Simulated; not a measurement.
# Mg2W2O8, a composed functional: a self-consistent calculation at fixed positions

Program: an electronic-structure code (development build), plane waves with its own PAW datasets. The cell is strained, with displaced atoms. It was generated, and needn't be a real material.

## Input

Lengths are in Å, energies in eV and positions fractional. Keys for the starting density, mixing and convergence are left out.

```yaml
crystal:
  lattice:
    - [4.774188, -0.036313, -0.022382]
    - [-0.043946, 5.680415, -0.024318]
    - [-0.096389, -0.020604, 5.02505]
  atoms:
    - { symbol: Mg, position: [0.512164, 0.677052, 0.24778] }
    - { symbol: Mg, position: [0.490874, 0.33357, 0.748653] }
    - { symbol: W, position: [0.988093, 0.169634, 0.258848] }
    - { symbol: W, position: [0.995522, 0.811372, 0.754589] }
    - { symbol: O, position: [0.204184, 0.105558, 0.952064] }
    - { symbol: O, position: [0.787815, 0.099084, 0.56551] }
    - { symbol: O, position: [0.791554, 0.890021, 0.05092] }
    - { symbol: O, position: [0.214176, 0.899253, 0.436626] }
    - { symbol: O, position: [0.252305, 0.374037, 0.401664] }
    - { symbol: O, position: [0.7399, 0.370759, 0.098841] }
    - { symbol: O, position: [0.729748, 0.633382, 0.608659] }
    - { symbol: O, position: [0.251208, 0.633107, 0.906293] }
kpoints:
  mp_grid: { grid: [4, 3, 4], shift: [0.5, 0.5, 0.0] }
magnetization:
  spin_polarized: false
scf:
  occupations: { method: fermi_dirac }
  lower_state_search: "off"
hamiltonian:
  pseudopotentials: { kind: paw }
  xc:
    exchange: { pbe: { weight: 1.0, kappa: 0.767, mu: 0.1271 } }
    correlation: pbe
total_charge: -2
basis:
  ecutwfc: 420
```

## Result

- Free energy: -28779.4018 eV per cell, -2398.2835 eV per atom (its zero depends on the PAW datasets)
- Energy extrapolated to zero smearing: -28779.2878 eV per cell
- Valence electrons: 98
- k-points at the start of the run: 24
- Spin: not polarised

Electrons near each atom are the smooth valence density's integral over a sphere (radii in Å: Mg 1.40, W 1.40, O 0.95). The spheres may overlap, only waves up to 11 Å⁻¹ are summed, and the values aren't ionic charges.

| Atom | Electrons |
|---|---|
| Mg 1 | 9.48 |
| Mg 2 | 9.44 |
| W 3 | 13.89 |
| W 4 | 14.14 |
| O 5 | 5.82 |
| O 6 | 5.83 |
| O 7 | 5.88 |
| O 8 | 5.79 |
| O 9 | 5.82 |
| O 10 | 5.82 |
| O 11 | 5.90 |
| O 12 | 5.88 |

Long-wave Fourier components of the smooth valence density, as its integral over the cell times exp(-iG·r), in electrons:

| h k l | d, Å | Re | Im |
|---|---|---|---|
| 0 1 0 | 5.680 | 3.94 | 1.25 |
| 0 0 1 | 5.024 | 0.42 | 0.09 |
| 1 0 0 | 4.772 | 8.38 | 1.14 |
| 0 1 -1 | 3.779 | 6.55 | 2.29 |
| 0 1 1 | 3.747 | -7.06 | -0.31 |
| 1 -1 0 | 3.682 | 20.2 | 0.47 |
| 1 1 0 | 3.626 | 18.4 | 0.35 |
| 1 0 -1 | 3.502 | 0.28 | 0.32 |
| 1 0 1 | 3.420 | 0.63 | 0.09 |
| 1 -1 -1 | 2.988 | -23.8 | -1.72 |
| 1 1 -1 | 2.974 | 25.3 | 1.35 |
| 1 -1 1 | 2.952 | 22.3 | -0.63 |
| 1 1 1 | 2.908 | -23.5 | -0.43 |
| 0 2 0 | 2.840 | -12.8 | -0.39 |

This state isn't known to be the ground state.
